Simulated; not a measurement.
# Li8Zn4Sn4, a composed functional: a self-consistent calculation at fixed positions

Program: an electronic-structure code (development build), plane waves with its own PAW datasets. The cell is a known structure type with other elements put in, at an estimated volume. It was generated, and needn't be a real material.

## Input

Lengths are in Å, energies in eV and positions fractional. Keys for the starting density, mixing and convergence are left out.

```yaml
crystal:
  lattice:
    - [4.531611, 0.0, 0.0]
    - [-2.265806, 3.924491, 0.0]
    - [0.0, 0.0, 17.550258]
  atoms:
    - { symbol: Li, position: [0.3333, 0.6667, 0.042] }
    - { symbol: Li, position: [0.6667, 0.3333, 0.958] }
    - { symbol: Zn, position: [0.0, 0.0, 0.385] }
    - { symbol: Zn, position: [0.0, 0.0, 0.615] }
    - { symbol: Li, position: [0.3333, 0.6667, 0.542] }
    - { symbol: Li, position: [0.6667, 0.3333, 0.458] }
    - { symbol: Zn, position: [0.0, 0.0, 0.135] }
    - { symbol: Zn, position: [0.0, 0.0, 0.865] }
    - { symbol: Sn, position: [0.3333, 0.6667, 0.875] }
    - { symbol: Sn, position: [0.6667, 0.3333, 0.125] }
    - { symbol: Li, position: [0.3333, 0.6667, 0.708] }
    - { symbol: Li, position: [0.6667, 0.3333, 0.292] }
    - { symbol: Li, position: [0.3333, 0.6667, 0.208] }
    - { symbol: Li, position: [0.6667, 0.3333, 0.792] }
    - { symbol: Sn, position: [0.3333, 0.6667, 0.375] }
    - { symbol: Sn, position: [0.6667, 0.3333, 0.625] }
kpoints:
  mp_grid: { grid: [5, 5, 1], shift: [0.0, 0.0, 0.0] }
magnetization:
  spin_polarized: false
scf:
  occupations: { method: fermi_dirac }
  lower_state_search: "off"
hamiltonian:
  pseudopotentials: { kind: paw }
  xc:
    exchange: { pbe: { weight: 1.0, kappa: 0.503, mu: 0.1421 } }
    correlation: { pbe: { weight: 1.0, beta: 0.0412 } }
basis:
  ecutwfc: 420
```

## Result

- Free energy: -38643.8521 eV per cell, -2415.2408 eV per atom (its zero depends on the PAW datasets)
- Energy extrapolated to zero smearing: -38643.8186 eV per cell
- Valence electrons: 128
- k-points at the start of the run: 9
- Spin: not polarised

Electrons near each atom are the smooth valence density's integral over a sphere (radii in Å: Li 1.40, Zn 1.40, Sn 1.40). The spheres may overlap, only waves up to 11 Å⁻¹ are summed, and the values aren't ionic charges.

| Atom | Electrons |
|---|---|
| Li 1 | 2.58 |
| Li 2 | 2.58 |
| Zn 3 | 11.26 |
| Zn 4 | 11.26 |
| Li 5 | 2.62 |
| Li 6 | 2.62 |
| Zn 7 | 11.25 |
| Zn 8 | 11.25 |
| Sn 9 | 12.46 |
| Sn 10 | 12.46 |
| Li 11 | 2.59 |
| Li 12 | 2.59 |
| Li 13 | 2.62 |
| Li 14 | 2.62 |
| Sn 15 | 12.46 |
| Sn 16 | 12.46 |

Long-wave Fourier components of the smooth valence density, as its integral over the cell times exp(-iG·r), in electrons:

| h k l | d, Å | Re | Im |
|---|---|---|---|
| 0 0 1 | 17.550 | -2.11 | 0.00 |
| 0 0 3 | 5.850 | -5.71 | 0.00 |
| 0 0 4 | 4.388 | -72.2 | 0.00 |
| 1 -1 0 | 3.925 | 9.80 | 0.00 |
| 1 0 0 | 3.925 | 9.83 | 0.00 |
| 0 1 0 | 3.925 | 9.83 | 0.00 |
| 1 -1 1 | 3.830 | -1.66 | 0.00 |
| 1 -1 -1 | 3.830 | -1.70 | 0.00 |
| 0 1 1 | 3.830 | -1.66 | 0.00 |
| 0 1 -1 | 3.830 | -1.70 | 0.00 |
| 1 0 1 | 3.830 | -1.70 | 0.00 |
| 1 0 -1 | 3.830 | -1.66 | 0.00 |
| 1 -1 2 | 3.583 | -25.6 | 0.00 |
| 1 -1 -2 | 3.583 | 25.6 | 0.00 |

This state isn't known to be the ground state.
